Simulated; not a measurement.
# Si, r2SCAN: a self-consistent calculation at fixed positions

Program: an electronic-structure code (development build), plane waves with its own PAW datasets. The system is an isolated atom, molecule or cluster in a periodic box.

## Input

Lengths are in Å, energies in eV and positions fractional. Keys for the starting density, mixing and convergence are left out.

```yaml
crystal:
  lattice:
    - [9.981513, 0.0, 0.0]
    - [0.0, 8.274283, 0.0]
    - [0.0, 0.0, 11.006127]
  atoms:
    - { symbol: Si, position: [0.639455, 0.285776, 0.685222] }
kpoints:
  mp_grid: { grid: [1, 1, 1], shift: [0.0, 0.0, 0.0] }
magnetization:
  spin_polarized: false
scf:
  occupations: { method: fermi_dirac }
  lower_state_search: "off"
hamiltonian:
  pseudopotentials: { kind: paw }
  xc: r2scan
basis:
  ecutwfc: 500
```

## Result

- Free energy: -633.4941 eV per cell, -633.4941 eV per atom (its zero depends on the PAW datasets)
- Energy extrapolated to zero smearing: -633.3031 eV per cell
- Valence electrons: 4
- k-points at the start of the run: 1
- Spin: not polarised

Electrons near each atom are the smooth valence density's integral over a sphere (radii in Å: Si 1.40). The spheres may overlap, only waves up to 11 Å⁻¹ are summed, and the values aren't ionic charges.

| Atom | Electrons |
|---|---|
| Si 1 | 2.53 |

Long-wave Fourier components of the smooth valence density, as its integral over the cell times exp(-iG·r), in electrons:

| h k l | d, Å | Re | Im |
|---|---|---|---|
| 0 0 1 | 11.006 | -1.42 | 3.28 |
| 1 0 0 | 9.982 | -2.24 | 2.68 |
| 0 1 0 | 8.274 | -0.73 | -3.21 |
| 1 0 1 | 7.394 | -1.41 | -2.79 |
| 1 0 -1 | 7.394 | 3.00 | 0.89 |
| 0 1 1 | 6.614 | 2.91 | 0.54 |
| 0 1 -1 | 6.614 | -2.39 | 1.75 |
| 1 1 0 | 6.370 | 2.57 | 1.31 |
| 1 -1 0 | 6.370 | -1.75 | -2.30 |
| 1 1 1 | 5.513 | -1.99 | 1.66 |
| 1 1 -1 | 5.513 | 0.16 | -2.59 |
| 1 -1 1 | 5.513 | 2.52 | -0.63 |
| 1 -1 -1 | 5.513 | -1.27 | 2.26 |
| 0 0 2 | 5.503 | -1.77 | -1.88 |

This state isn't known to be the ground state.
